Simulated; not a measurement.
# Ba2H2I2, HSE06: a self-consistent calculation at fixed positions

Program: an electronic-structure code (development build), plane waves with its own PAW datasets. The cell is strained, with displaced atoms. It was generated, and needn't be a real material.

## Input

Lengths are in Å, energies in eV and positions fractional. Keys for the starting density, mixing and convergence are left out.

```yaml
crystal:
  lattice:
    - [4.713705, -0.014625, 0.014251]
    - [-0.014625, 4.647026, -0.003215]
    - [0.023222, -0.005238, 7.836733]
  atoms:
    - { symbol: Ba, position: [0.988483, 0.475715, 0.177154] }
    - { symbol: Ba, position: [0.511743, 0.002605, 0.814653] }
    - { symbol: H, position: [0.986071, 0.015039, 0.983791] }
    - { symbol: H, position: [0.523646, 0.523086, 0.998979] }
    - { symbol: I, position: [0.991523, 0.499233, 0.697344] }
    - { symbol: I, position: [0.471406, 0.999353, 0.315703] }
kpoints:
  mp_grid: { grid: [2, 2, 1], shift: [0, 0, 0] }
magnetization:
  spin_polarized: false
scf:
  occupations: { method: fermi_dirac }
hamiltonian:
  pseudopotentials: { kind: paw }
  xc: hse06
basis:
  ecutwfc: 420
```

## Result

The hybrid ran on the mesh above. Its free energy and density were then corrected to a 4×4×3 mesh, by adding the change that a PBE run showed between the two meshes.

- Free energy: -26983.4310 eV per cell, -4497.2385 eV per atom (its zero depends on the PAW datasets)
- Valence electrons: 56
- k-points at the start of the run: 4
- Spin: not polarised

Electrons near each atom are the smooth valence density's integral over a sphere (radii in Å: Ba 1.40, H 0.66, I 1.40). The spheres may overlap, only waves up to 11 Å⁻¹ are summed, and the values aren't ionic charges.

| Atom | Electrons |
|---|---|
| Ba 1 | 7.33 |
| Ba 2 | 7.35 |
| H 3 | 0.63 |
| H 4 | 0.63 |
| I 5 | 15.19 |
| I 6 | 15.18 |

Long-wave Fourier components of the smooth valence density, as its integral over the cell times exp(-iG·r), in electrons:

| h k l | d, Å | Re | Im |
|---|---|---|---|
| 0 0 1 | 7.837 | -2.36 | 0.77 |
| 1 0 0 | 4.714 | 0.20 | -0.57 |
| 0 1 0 | 4.647 | 0.08 | -0.98 |
| 1 0 1 | 4.050 | -1.60 | 15.1 |
| 1 0 -1 | 4.029 | 3.85 | -12.6 |
| 0 1 -1 | 3.999 | -0.65 | 13.5 |
| 0 1 1 | 3.995 | -1.68 | -14.2 |
| 0 0 2 | 3.918 | -22.7 | 1.34 |
| 1 -1 0 | 3.320 | -28.1 | -1.76 |
| 1 1 0 | 3.299 | -27.8 | -3.42 |
| 1 -1 1 | 3.062 | 5.02 | 0.80 |
| 1 -1 -1 | 3.051 | 7.24 | 1.68 |
| 1 1 1 | 3.044 | 4.00 | -0.03 |
| 1 1 -1 | 3.037 | 8.24 | 0.98 |

This state isn't known to be the ground state.
